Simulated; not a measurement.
# YAs, r2SCAN: a self-consistent calculation at fixed positions

Program: an electronic-structure code (development build), plane waves with its own PAW datasets. The cell is a known structure type with other elements put in, then strained and with its atoms displaced. It was generated, and needn't be a real material.

## Input

Lengths are in Å, energies in eV and positions fractional. Keys for the starting density, mixing and convergence are left out.

```yaml
crystal:
  lattice:
    - [-0.000247, 2.971996, 2.98582]
    - [2.96776, 0.010913, 2.974659]
    - [2.972288, 2.965363, 0.006385]
  atoms:
    - { symbol: "Y", position: [0.980459, 0.02902, 0.978001] }
    - { symbol: As, position: [0.440248, 0.578535, 0.473547] }
kpoints:
  mp_grid: { grid: [5, 5, 5], shift: [0.5, 0.5, 0.5] }
magnetization:
  spin_polarized: false
scf:
  occupations: { method: fermi_dirac }
  lower_state_search: "off"
hamiltonian:
  pseudopotentials: { kind: paw }
  xc: r2scan
basis:
  ecutwfc: 500
```

## Result

- Free energy: -8727.8497 eV per cell, -4363.9248 eV per atom (its zero depends on the PAW datasets)
- Energy extrapolated to zero smearing: -8727.8485 eV per cell
- Valence electrons: 26
- k-points at the start of the run: 63
- Spin: not polarised

Electrons near each atom are the smooth valence density's integral over a sphere (radii in Å: Y 1.40, As 1.40). The spheres may overlap, only waves up to 11 Å⁻¹ are summed, and the values aren't ionic charges.

| Atom | Electrons |
|---|---|
| Y 1 | 8.75 |
| As 2 | 14.28 |

Long-wave Fourier components of the smooth valence density, as the integral over the cell of the density times exp(-iG·r), in electrons:

| h k l | d, Å | Re | Im |
|---|---|---|---|
| 1 0 0 | 3.437 | -4.34 | -3.34 |
| 1 1 1 | 3.436 | -5.08 | -0.06 |
| 0 0 1 | 3.426 | -4.97 | -1.01 |
| 0 1 0 | 3.419 | -3.84 | 4.16 |
| 1 1 0 | 2.977 | 15.2 | -1.50 |
| 0 1 1 | 2.970 | 14.7 | -3.48 |
| 1 0 1 | 2.963 | 13.5 | 6.51 |
| 2 1 1 | 2.106 | 9.89 | 3.70 |
| 1 0 -1 | 2.104 | 10.4 | 1.50 |
| 1 2 1 | 2.101 | 9.84 | -3.54 |
| 1 1 2 | 2.099 | 10.3 | 2.26 |
| 1 -1 0 | 2.096 | 7.77 | 6.62 |
| 0 1 -1 | 2.094 | 8.82 | -5.54 |
| 2 1 0 | 1.798 | -3.81 | -1.48 |

This state isn't known to be the ground state.
